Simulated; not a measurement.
# K2C2F4, revPBE: a self-consistent calculation at fixed positions

Program: an electronic-structure code (development build), plane waves with its own PAW datasets. The cell is a known structure type with other elements put in, at an estimated volume. It was generated, and needn't be a real material.

## Input

Lengths are in Å, energies in eV and positions fractional. Keys for the starting density, mixing and convergence are left out.

```yaml
crystal:
  lattice:
    - [-2.871046, 2.871046, 3.448293]
    - [2.871046, -2.871046, 3.448293]
    - [2.871046, 2.871046, -3.448293]
  atoms:
    - { symbol: K, position: [0.25, 0.25, 0.0] }
    - { symbol: K, position: [0.75, 0.75, 0.0] }
    - { symbol: C, position: [0.5, 0.0, 0.5] }
    - { symbol: C, position: [0.0, 0.5, 0.5] }
    - { symbol: F, position: [0.6408, 0.1408, 0.7816] }
    - { symbol: F, position: [0.1408, 0.3592, 0.5] }
    - { symbol: F, position: [0.3592, 0.8592, 0.2184] }
    - { symbol: F, position: [0.8592, 0.6408, 0.5] }
kpoints:
  mp_grid: { grid: [4, 4, 5], shift: [0.5, 0.5, 0.0] }
magnetization:
  spin_polarized: false
scf:
  occupations: { method: fermi_dirac }
  lower_state_search: "off"
hamiltonian:
  pseudopotentials: { kind: paw }
  xc: revpbe
basis:
  ecutwfc: 420
```

## Result

- Free energy: -6800.8136 eV per cell, -850.1017 eV per atom (its zero depends on the PAW datasets)
- Energy extrapolated to zero smearing: -6800.6810 eV per cell
- Valence electrons: 54
- k-points at the start of the run: 26
- Spin: not polarised

Electrons near each atom are the smooth valence density's integral over a sphere (radii in Å: K 1.40, C 1.06, F 0.96). The spheres may overlap, only waves up to 11 Å⁻¹ are summed, and the values aren't ionic charges.

| Atom | Electrons |
|---|---|
| K 1 | 7.89 |
| K 2 | 7.89 |
| C 3 | 6.86 |
| C 4 | 6.86 |
| F 5 | 7.13 |
| F 6 | 7.13 |
| F 7 | 7.13 |
| F 8 | 7.13 |

Long-wave Fourier components of the smooth valence density, as its integral over the cell times exp(-iG·r), in electrons:

| h k l | d, Å | Re | Im |
|---|---|---|---|
| 0 0 1 | 4.060 | -3.04 | 0.00 |
| 1 -1 0 | 4.060 | -3.04 | 0.00 |
| 1 1 -1 | 3.448 | 16.0 | 0.00 |
| 1 -1 1 | 2.871 | 9.70 | 0.00 |
| 1 -1 -1 | 2.871 | 9.70 | 0.00 |
| 0 2 -1 | 2.628 | -20.2 | 0.00 |
| 1 1 0 | 2.628 | -20.2 | 0.00 |
| 1 1 -2 | 2.628 | -20.2 | 0.00 |
| 2 0 -1 | 2.628 | -20.2 | 0.00 |
| 0 1 1 | 2.406 | 13.9 | 0.00 |
| 0 1 -2 | 2.406 | -13.9 | 0.00 |
| 1 0 1 | 2.406 | -13.9 | 0.00 |
| 1 0 -2 | 2.406 | 13.9 | 0.00 |
| 1 -2 0 | 2.406 | -13.9 | 0.00 |

This state isn't known to be the ground state.
